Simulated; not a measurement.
# Co4Rh4As4, PBE: a self-consistent calculation at fixed positions

Program: an electronic-structure code (development build), plane waves with its own PAW datasets. The cell is disordered. It was generated, and needn't be a real material.

## Input

Lengths are in Å, energies in eV and positions fractional. Keys for the starting density, mixing and convergence are left out.

```yaml
crystal:
  lattice:
    - [5.715186, -0.728798, -0.126548]
    - [-0.233324, 5.71844, -0.30907]
    - [-0.000942, 0.014403, 5.453315]
  atoms:
    - { symbol: Co, position: [0.091106, 0.854504, 0.952153] }
    - { symbol: Co, position: [0.787249, 0.64799, 0.661588] }
    - { symbol: Co, position: [0.118158, 0.930243, 0.506551] }
    - { symbol: Co, position: [0.454829, 0.83375, 0.280255] }
    - { symbol: Rh, position: [0.985647, 0.288626, 0.718744] }
    - { symbol: Rh, position: [0.636462, 0.99099, 0.887479] }
    - { symbol: Rh, position: [0.50158, 0.242786, 0.533876] }
    - { symbol: Rh, position: [0.344538, 0.631258, 0.680066] }
    - { symbol: As, position: [0.54321, 0.398523, 0.971983] }
    - { symbol: As, position: [0.21224, 0.224684, 0.18261] }
    - { symbol: As, position: [0.845676, 0.617358, 0.227542] }
    - { symbol: As, position: [0.823345, 0.103207, 0.301819] }
kpoints:
  mp_grid: { grid: [3, 3, 4], shift: [0.5, 0.5, 0.0] }
magnetization:
  spin_polarized: false
scf:
  occupations: { method: fermi_dirac }
  lower_state_search: "off"
hamiltonian:
  pseudopotentials: { kind: paw }
  xc: pbe
basis:
  ecutwfc: 420
```

## Result

- Free energy: -65536.3862 eV per cell, -5461.3655 eV per atom (its zero depends on the PAW datasets)
- Energy extrapolated to zero smearing: -65536.0717 eV per cell
- Valence electrons: 196
- k-points at the start of the run: 19
- Spin: not polarised

Electrons near each atom are the smooth valence density's integral over a sphere (radii in Å: Co 1.39, Rh 1.40, As 1.40). The spheres may overlap, only waves up to 11 Å⁻¹ are summed, and the values aren't ionic charges.

| Atom | Electrons |
|---|---|
| Co 1 | 16.70 |
| Co 2 | 16.83 |
| Co 3 | 16.95 |
| Co 4 | 16.61 |
| Rh 5 | 16.23 |
| Rh 6 | 16.38 |
| Rh 7 | 16.49 |
| Rh 8 | 16.38 |
| As 9 | 14.48 |
| As 10 | 14.37 |
| As 11 | 14.18 |
| As 12 | 14.49 |

Long-wave Fourier components of the smooth valence density, as its integral over the cell times exp(-iG·r), in electrons:

| h k l | d, Å | Re | Im |
|---|---|---|---|
| 1 0 0 | 5.681 | -1.13 | 5.61 |
| 0 1 0 | 5.644 | 16.1 | 7.32 |
| 0 0 1 | 5.444 | -8.13 | 8.56 |
| 1 -1 0 | 4.386 | 7.94 | -14.8 |
| 0 1 -1 | 4.032 | 2.94 | 17.0 |
| 1 0 -1 | 3.994 | 0.12 | 1.70 |
| 1 0 1 | 3.870 | -4.35 | 5.79 |
| 0 1 1 | 3.813 | -3.93 | -17.1 |
| 1 1 0 | 3.707 | 10.7 | -5.35 |
| 1 -1 1 | 3.448 | 1.19 | 0.01 |
| 1 -1 -1 | 3.384 | 3.02 | 3.73 |
| 1 1 -1 | 3.149 | 7.13 | -1.93 |
| 1 1 1 | 2.985 | -11.6 | 21.1 |
| 2 0 0 | 2.840 | 10.9 | -2.96 |

This state isn't known to be the ground state.
